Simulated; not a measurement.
# Au4Yb4Ni4, r2SCAN +U: a self-consistent calculation at fixed positions

Program: an electronic-structure code (development build), plane waves with its own PAW datasets. The cell is a known structure type with other elements put in, then strained and with its atoms displaced. It was generated, and needn't be a real material.

## Input

Lengths are in Å, energies in eV and positions fractional. Keys for the starting density, mixing and convergence are left out.

```yaml
crystal:
  lattice:
    - [6.923195, -0.045983, -0.042755]
    - [-0.027164, 4.221382, -0.054872]
    - [-0.050062, -0.108763, 7.998766]
  atoms:
    - { symbol: Au, position: [0.250589, 0.230144, 0.369504] }
    - { symbol: Au, position: [0.257284, 0.760106, 0.848024] }
    - { symbol: Au, position: [0.761487, 0.305355, 0.089325] }
    - { symbol: Au, position: [0.72242, 0.732298, 0.619906] }
    - { symbol: Yb, position: [0.015075, 0.233084, 0.659832] }
    - { symbol: Yb, position: [0.48989, 0.788318, 0.140235] }
    - { symbol: Yb, position: [0.530859, 0.307531, 0.782532] }
    - { symbol: Yb, position: [0.964734, 0.771887, 0.326538] }
    - { symbol: Ni, position: [0.114703, 0.233804, 0.000448] }
    - { symbol: Ni, position: [0.344319, 0.662829, 0.590005] }
    - { symbol: Ni, position: [0.6697, 0.269601, 0.414054] }
    - { symbol: Ni, position: [0.836796, 0.791702, 0.951373] }
kpoints:
  mp_grid: { grid: [3, 4, 3], shift: [0.5, 0.0, 0.0] }
magnetization:
  spin_polarized: false
scf:
  occupations: { method: fermi_dirac }
hamiltonian:
  pseudopotentials: { kind: paw }
  xc: r2scan
  hubbard:
    projectors: all-electron-ortho-atomic
    sites:
      - { species: Ni, l: d, u: 7.5, j: 0.52 }
      - { species: Yb, l: f, u: 8.25, j: 0.47 }
basis:
  ecutwfc: 500
```

## Result

- Free energy: -131248.0777 eV per cell, -10937.3398 eV per atom (its zero depends on the PAW datasets)
- Energy extrapolated to zero smearing: -131248.0041 eV per cell
- Valence electrons: 244
- k-points at the start of the run: 19
- Spin: not polarised

Electrons near each atom are the smooth valence density's integral over a sphere (radii in Å: Au 1.40, Yb 1.40, Ni 1.38). The spheres may overlap, only waves up to 11 Å⁻¹ are summed, and the values aren't ionic charges.

| Atom | Electrons |
|---|---|
| Au 1 | 17.92 |
| Au 2 | 18.18 |
| Au 3 | 18.09 |
| Au 4 | 18.06 |
| Yb 5 | 22.20 |
| Yb 6 | 22.16 |
| Yb 7 | 22.35 |
| Yb 8 | 22.18 |
| Ni 9 | 17.59 |
| Ni 10 | 18.04 |
| Ni 11 | 17.60 |
| Ni 12 | 17.77 |

Eigenvalues of the Hubbard occupation matrices (for one spin):

- Yb 5 4f: 0.99 1.00 1.00 1.00 1.00 1.00 1.00
- Yb 6 4f: 1.00 1.00 1.00 1.00 1.00 1.00 1.00
- Yb 7 4f: 0.99 0.99 0.99 1.00 1.00 1.00 1.00
- Yb 8 4f: 1.00 1.00 1.00 1.00 1.00 1.00 1.00
- Ni 9 3d: 0.89 0.93 0.93 0.94 0.94
- Ni 10 3d: 0.89 0.91 0.93 0.94 0.95
- Ni 11 3d: 0.91 0.91 0.93 0.94 0.95
- Ni 12 3d: 0.89 0.91 0.93 0.94 0.95

Long-wave Fourier components of the smooth valence density, as its integral over the cell times exp(-iG·r), in electrons:

| h k l | d, Å | Re | Im |
|---|---|---|---|
| 0 0 1 | 7.996 | 0.98 | 13.4 |
| 1 0 0 | 6.922 | 1.13 | 9.44 |
| 1 0 -1 | 5.267 | -10.5 | 10.3 |
| 1 0 1 | 5.201 | 10.1 | -1.54 |
| 0 1 0 | 4.220 | -5.86 | -1.20 |
| 0 0 2 | 3.998 | 3.20 | -3.73 |
| 0 1 -1 | 3.774 | 3.35 | 18.2 |
| 0 1 1 | 3.692 | 15.1 | -5.04 |
| 1 -1 0 | 3.625 | 15.0 | 6.15 |
| 1 1 0 | 3.582 | 14.1 | -11.4 |
| 1 0 -2 | 3.481 | -0.58 | -6.24 |
| 2 0 0 | 3.461 | -2.01 | -1.91 |
| 1 0 2 | 3.443 | 26.1 | 23.7 |
| 1 -1 1 | 3.322 | -17.0 | 12.0 |

This state isn't known to be the ground state.
